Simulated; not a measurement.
# Fe2Se8Re6, a composed functional: a self-consistent calculation at fixed positions

Program: an electronic-structure code (development build), plane waves with its own PAW datasets. The cell is a slab in vacuum. It was generated, and needn't be a real material.

## Input

Lengths are in Å, energies in eV and positions fractional. Keys for the starting density, mixing and convergence are left out.

```yaml
crystal:
  lattice:
    - [10.395316, 0.0, 0.0]
    - [0.143993, 6.528617, 0.0]
    - [0.0, 0.0, 20.90370449]
  atoms:
    - { symbol: Fe, position: [0.773198, 0.013418, 0.5091708] }
    - { symbol: Fe, position: [0.521731, 0.991828, 0.5434812] }
    - { symbol: Se, position: [0.998713, 0.678331, 0.41900547] }
    - { symbol: Se, position: [0.767669, 0.295047, 0.41564841] }
    - { symbol: Se, position: [0.167539, 0.199612, 0.4139089] }
    - { symbol: Se, position: [0.624048, 0.762322, 0.45867864] }
    - { symbol: Se, position: [0.981325, 0.108065, 0.57088495] }
    - { symbol: Se, position: [0.329284, 0.832419, 0.53164574] }
    - { symbol: Se, position: [0.462399, 0.338715, 0.51641978] }
    - { symbol: Se, position: [0.861931, 0.655291, 0.57278417] }
    - { symbol: Re, position: [0.015828, 0.397823, 0.48727652] }
    - { symbol: Re, position: [0.294224, 0.591642, 0.59337351] }
    - { symbol: Re, position: [0.271248, 0.535742, 0.44274573] }
    - { symbol: Re, position: [0.562939, 0.454101, 0.40662649] }
    - { symbol: Re, position: [0.218989, 0.204745, 0.53578218] }
    - { symbol: Re, position: [0.092727, 0.736091, 0.55181041] }
kpoints:
  mp_grid: { grid: [2, 3, 1], shift: [0.5, 0.5, 0.0] }
magnetization:
  spin_polarized: false
scf:
  occupations: { method: fermi_dirac }
  lower_state_search: "off"
hamiltonian:
  pseudopotentials: { kind: paw }
  xc: { exchange: r2scan, correlation: pbesol }
efield:
  axis: 3
  dipole_correction: true
  amplitude: -0.141
basis:
  ecutwfc: 500
```

## Result

- Free energy: -118191.8444 eV per cell, -7386.9903 eV per atom (its zero depends on the PAW datasets)
- Energy extrapolated to zero smearing: -118191.5372 eV per cell
- Valence electrons: 250
- k-points at the start of the run: 3
- Spin: not polarised

Electrons near each atom are the smooth valence density's integral over a sphere (radii in Å: Fe 1.40, Se 1.40, Re 1.40). The spheres may overlap, only waves up to 11 Å⁻¹ are summed, and the values aren't ionic charges.

| Atom | Electrons |
|---|---|
| Fe 1 | 15.13 |
| Fe 2 | 15.47 |
| Se 3 | 15.05 |
| Se 4 | 15.05 |
| Se 5 | 15.08 |
| Se 6 | 15.08 |
| Se 7 | 15.11 |
| Se 8 | 15.90 |
| Se 9 | 15.10 |
| Se 10 | 14.96 |
| Re 11 | 13.63 |
| Re 12 | 13.93 |
| Re 13 | 13.23 |
| Re 14 | 13.42 |
| Re 15 | 13.44 |
| Re 16 | 13.55 |

Long-wave Fourier components of the smooth valence density, as its integral over the cell times exp(-iG·r), in electrons:

| h k l | d, Å | Re | Im |
|---|---|---|---|
| 0 0 1 | 20.904 | -229 | -2.50 |
| 0 0 2 | 10.452 | 173 | 1.47 |
| 1 0 0 | 10.393 | 13.7 | -18.5 |
| 1 0 1 | 9.306 | -0.79 | 20.4 |
| 1 0 -1 | 9.306 | -21.1 | 13.3 |
| 1 0 2 | 7.370 | -13.7 | -18.3 |
| 1 0 -2 | 7.370 | 20.7 | -7.00 |
| 0 0 3 | 6.968 | -99.3 | 4.87 |
| 0 1 0 | 6.529 | -16.7 | 1.64 |
| 0 1 1 | 6.232 | -1.64 | 13.9 |
| 0 1 -1 | 6.232 | 25.5 | -17.3 |
| 1 0 3 | 5.787 | 26.4 | 13.0 |
| 1 0 -3 | 5.787 | -12.8 | 1.67 |
| 1 1 0 | 5.584 | -4.52 | 15.3 |

This state isn't known to be the ground state.
